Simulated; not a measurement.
# Zr2Br2, r2SCAN: a self-consistent calculation at fixed positions

Program: an electronic-structure code (development build), plane waves with its own PAW datasets. The cell is a known structure type with other elements put in, at an estimated volume, with no exact symmetry. It was generated, and needn't be a real material.

## Input

Lengths are in Å, energies in eV and positions fractional. Keys for the starting density, mixing and convergence are left out.

```yaml
crystal:
  lattice:
    - [3.57678481, 0.10705275, 0.11671285]
    - [-1.69568168, 2.89080868, -0.10947979]
    - [-1.44574012, 0.77023978, 9.88855967]
  atoms:
    - { symbol: Zr, position: [0.103338, 0.721244, 0.618963] }
    - { symbol: Zr, position: [0.766991, 0.189192, 0.347986] }
    - { symbol: Br, position: [0.44405, 0.741597, 0.166711] }
    - { symbol: Br, position: [0.692586, 0.423289, 0.84557] }
kpoints:
  mp_grid: { grid: [6, 6, 2], shift: [0.0, 0.5, 0.0] }
magnetization:
  spin_polarized: true
scf:
  occupations: { method: fermi_dirac }
hamiltonian:
  pseudopotentials: { kind: paw }
  xc: r2scan
basis:
  ecutwfc: 500
```

## Result

- Free energy: -13978.4879 eV per cell, -3494.6220 eV per atom (its zero depends on the PAW datasets)
- Energy extrapolated to zero smearing: -13978.4588 eV per cell
- Valence electrons: 38
- k-points at the start of the run: 36
- Spin: collinear, with every site's spin moment under 0.01 μB

Electrons near each atom are the smooth valence density's integral over a sphere (radii in Å: Zr 1.40, Br 1.40). The spheres may overlap, only waves up to 11 Å⁻¹ are summed, and the values aren't ionic charges.

| Atom | Electrons |
|---|---|
| Zr 1 | 9.78 |
| Zr 2 | 10.04 |
| Br 3 | 6.34 |
| Br 4 | 6.12 |

Long-wave Fourier components of the smooth valence density, as its integral over the cell times exp(-iG·r), in electrons:

| h k l | d, Å | Re | Im |
|---|---|---|---|
| 0 0 1 | 9.944 | -7.70 | -1.75 |
| 0 0 2 | 4.972 | -6.40 | 0.06 |
| 0 0 3 | 3.314 | 3.49 | 4.13 |
| 1 0 0 | 3.133 | 1.58 | 4.34 |
| 1 0 -1 | 3.047 | -9.86 | -4.02 |
| 1 -1 0 | 2.951 | -10.4 | -1.25 |
| 0 1 0 | 2.935 | -1.35 | 1.82 |
| 1 0 1 | 2.933 | -1.58 | 4.23 |
| 1 -1 -1 | 2.932 | -3.90 | -0.66 |
| 0 1 1 | 2.864 | -6.39 | -4.60 |
| 0 1 -1 | 2.769 | 2.63 | 3.60 |
| 1 -1 1 | 2.737 | 13.2 | 2.51 |
| 1 0 -2 | 2.734 | 12.3 | 0.01 |
| 1 -1 -2 | 2.691 | 3.35 | -1.14 |

This state isn't known to be the ground state.
